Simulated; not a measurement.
# ZnTb, PBE0: a self-consistent calculation at fixed positions

Program: an electronic-structure code (development build), plane waves with its own PAW datasets. The cell is a known structure type with other elements put in, at an estimated volume. It was generated, and needn't be a real material.

## Input

Lengths are in Å, energies in eV and positions fractional. Keys for the starting density, mixing and convergence are left out.

```yaml
crystal:
  lattice:
    - [3.608337, 0.0, 0.0]
    - [0.0, 3.608337, 0.0]
    - [0.0, 0.0, 3.608337]
  atoms:
    - { symbol: Zn, position: [0.5, 0.5, 0.5] }
    - { symbol: Tb, position: [0.0, 0.0, 0.0] }
kpoints:
  mp_grid: { grid: [3, 3, 3], shift: [0, 0, 0] }
magnetization:
  spin_polarized: false
scf:
  occupations: { method: fermi_dirac }
hamiltonian:
  pseudopotentials: { kind: paw }
  xc: pbe0
basis:
  ecutwfc: 420
```

## Result

The hybrid ran on the mesh above. Its free energy and density were then corrected to a 5×5×5 mesh, by adding the change that a PBE run showed between the two meshes.

- Free energy: -13256.5252 eV per cell, -6628.2626 eV per atom (its zero depends on the PAW datasets)
- Valence electrons: 31
- Spin: not polarised

Electrons near each atom are the smooth valence density's integral over a sphere (radii in Å: Zn 1.40, Tb 1.40). The spheres may overlap, only waves up to 11 Å⁻¹ are summed, and the values aren't ionic charges.

| Atom | Electrons |
|---|---|
| Zn 1 | 11.19 |
| Tb 2 | 16.72 |

Long-wave Fourier components of the smooth valence density, as its integral over the cell times exp(-iG·r), in electrons:

| h k l | d, Å | Re | Im |
|---|---|---|---|
| 0 0 1 | 3.608 | 3.71 | 0.00 |
| 0 1 0 | 3.608 | 3.69 | 0.00 |
| 1 0 0 | 3.608 | 3.69 | 0.00 |
| 0 1 1 | 2.551 | 17.6 | 0.00 |
| 0 1 -1 | 2.551 | 17.6 | 0.00 |
| 1 0 1 | 2.551 | 17.6 | 0.00 |
| 1 0 -1 | 2.551 | 17.6 | 0.00 |
| 1 1 0 | 2.551 | 17.7 | 0.00 |
| 1 -1 0 | 2.551 | 17.7 | 0.00 |
| 1 1 1 | 2.083 | 1.61 | 0.00 |
| 1 1 -1 | 2.083 | 1.61 | 0.00 |
| 1 -1 1 | 2.083 | 1.61 | 0.00 |
| 1 -1 -1 | 2.083 | 1.61 | 0.00 |
| 0 0 2 | 1.804 | 12.4 | 0.00 |

A later search on this cell and these settings reached a lower state, so the state above isn't the ground state.
